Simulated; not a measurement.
# In2Co3S2, r2SCAN +U: a self-consistent calculation at fixed positions

Program: an electronic-structure code (development build), plane waves with its own PAW datasets. The cell matches entry 7221270 of the Crystallography Open Database, at 0.969 times its volume per atom.

## Input

Lengths are in Å, energies in eV and positions fractional. Keys for the starting density, mixing and convergence are left out.

```yaml
crystal:
  lattice:
    - [5.43627355, 0.0, 0.0]
    - [2.88963408, 4.6046863, 0.0]
    - [2.88963408, 1.59812449, 4.3184583]
  atoms:
    - { symbol: In, position: [0.0, 0.0, 0.0] }
    - { symbol: Co, position: [0.5, 0.0, 0.0], spin: 3.0 }
    - { symbol: Co, position: [0.0, 0.5, 0.0], spin: -3.0 }
    - { symbol: Co, position: [0.0, 0.0, 0.5], spin: 3.0 }
    - { symbol: S, position: [0.279, 0.279, 0.279] }
    - { symbol: S, position: [0.721, 0.721, 0.721] }
    - { symbol: In, position: [0.5, 0.5, 0.5] }
kpoints:
  mp_grid: { grid: [4, 4, 4], shift: [0.0, 0.0, 0.0] }
magnetization:
  spin_polarized: true
scf:
  occupations: { method: gaussian, width: 0.0147 }
hamiltonian:
  pseudopotentials: { kind: paw }
  xc: r2scan
  hubbard:
    projectors: all-electron-ortho-atomic
    sites: [{ species: Co, l: d, u_eff: 2.21 }]
basis:
  ecutwfc: 500
```

## Result

- Free energy: -28428.2803 eV per cell, -4061.1829 eV per atom (its zero depends on the PAW datasets)
- Energy extrapolated to zero smearing: -28428.2803 eV per cell
- Valence electrons: 89
- k-points at the start of the run: 36 (the crystal's symmetry wasn't imposed)
- Spin: collinear
- Total spin moment of the cell: about 0.9 μB

Electrons near each atom are the smooth valence density's integral over a sphere (radii in Å: In 1.40, Co 1.39, S 1.32). The spheres may overlap, only waves up to 11 Å⁻¹ are summed, and the values aren't ionic charges. The spin moments are the program's own, from other spheres that don't overlap.

| Atom | Electrons | Spin moment, μB |
|---|---|---|
| In 1 | 11.44 | -0.01 |
| Co 2 | 17.22 | 1.16 |
| Co 3 | 17.21 | -1.20 |
| Co 4 | 17.22 | 1.19 |
| S 5 | 5.69 | -0.04 |
| S 6 | 5.69 | -0.04 |
| In 7 | 11.64 | -0.04 |

Long-wave Fourier components of the smooth valence density, as its integral over the cell times exp(-iG·r), in electrons:

| h k l | d, Å | Re | Im |
|---|---|---|---|
| 1 1 1 | 4.508 | -39.9 | 0.00 |
| 0 1 0 | 4.319 | 13.1 | 0.00 |
| 1 0 0 | 4.319 | 13.1 | 0.00 |
| 0 0 1 | 4.319 | 13.1 | 0.00 |
| 0 1 1 | 3.779 | -2.64 | 0.00 |
| 1 0 1 | 3.779 | -2.68 | 0.00 |
| 1 1 0 | 3.779 | -2.64 | 0.00 |
| 1 2 1 | 2.715 | 4.99 | 0.00 |
| 2 1 1 | 2.715 | 5.02 | 0.00 |
| 1 1 2 | 2.715 | 5.03 | 0.00 |
| 1 -1 0 | 2.631 | 5.51 | 0.00 |
| 0 1 -1 | 2.631 | 5.52 | 0.00 |
| 1 0 -1 | 2.631 | 5.59 | 0.00 |
| 1 2 2 | 2.326 | 8.31 | 0.00 |

This state isn't known to be the ground state.
